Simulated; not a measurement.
# Ba2CuWO6, PBE: a self-consistent calculation at fixed positions

Program: an electronic-structure code (development build), plane waves with its own PAW datasets. The cell is strained, with displaced atoms. It was generated, and needn't be a real material.

## Input

Lengths are in Å, energies in eV and positions fractional. Keys for the starting density, mixing and convergence are left out.

```yaml
crystal:
  lattice:
    - [-0.084193, 5.513208, -0.022763]
    - [5.580003, -0.084193, -0.095708]
    - [2.82218, 2.732173, -4.443164]
  atoms:
    - { symbol: Ba, position: [0.755648, 0.257631, 0.480625] }
    - { symbol: Ba, position: [0.258456, 0.730528, 0.497909] }
    - { symbol: Cu, position: [0.001318, 0.989633, 0.987702] }
    - { symbol: W, position: [0.4788, 0.475432, 0.023206] }
    - { symbol: O, position: [0.223862, 0.260135, 0.009979] }
    - { symbol: O, position: [0.275248, 0.786096, 0.983592] }
    - { symbol: O, position: [0.736347, 0.710322, 0.025953] }
    - { symbol: O, position: [0.755552, 0.25775, 0.976184] }
    - { symbol: O, position: [0.276605, 0.281986, 0.425774] }
    - { symbol: O, position: [0.696891, 0.719909, 0.564034] }
kpoints:
  mp_grid: { grid: [4, 4, 4], shift: [0.0, 0.5, 0.0] }
magnetization:
  spin_polarized: false
scf:
  occupations: { method: methfessel_paxton, width: 0.0798 }
hamiltonian:
  pseudopotentials: { kind: paw }
  xc: pbe
basis:
  ecutwfc: 420
```

## Result

- Free energy: -32320.2838 eV per cell, -3232.0284 eV per atom (its zero depends on the PAW datasets)
- Energy extrapolated to zero smearing: -32320.2826 eV per cell
- Valence electrons: 89
- k-points at the start of the run: 32
- Spin: not polarised

Electrons near each atom are the smooth valence density's integral over a sphere (radii in Å: Ba 1.40, Cu 1.40, W 1.40, O 0.95). The spheres may overlap, only waves up to 11 Å⁻¹ are summed, and the values aren't ionic charges.

| Atom | Electrons |
|---|---|
| Ba 1 | 7.42 |
| Ba 2 | 7.41 |
| Cu 3 | 18.88 |
| W 4 | 13.61 |
| O 5 | 5.75 |
| O 6 | 5.68 |
| O 7 | 5.74 |
| O 8 | 5.69 |
| O 9 | 5.84 |
| O 10 | 5.68 |

Long-wave Fourier components of the smooth valence density, as its integral over the cell times exp(-iG·r), in electrons:

| h k l | d, Å | Re | Im |
|---|---|---|---|
| 0 1 1 | 4.779 | 4.18 | 2.21 |
| 1 0 1 | 4.684 | 5.33 | 0.95 |
| 1 0 0 | 4.647 | 3.59 | -1.47 |
| 0 1 0 | 4.633 | 2.78 | -0.65 |
| 0 0 1 | 4.382 | 26.0 | -1.08 |
| 1 -1 0 | 3.981 | 24.8 | 0.30 |
| 1 1 1 | 3.861 | 24.6 | 1.75 |
| 1 -1 -1 | 2.973 | 19.8 | -0.71 |
| 1 1 2 | 2.941 | 19.3 | 2.93 |
| 1 -1 1 | 2.920 | 19.1 | -4.39 |
| 1 1 0 | 2.855 | 18.8 | -1.82 |
| 0 2 1 | 2.788 | 18.1 | 5.64 |
| 2 0 1 | 2.756 | 17.7 | 2.61 |
| 0 1 2 | 2.625 | 13.1 | 4.34 |

This state isn't known to be the ground state.
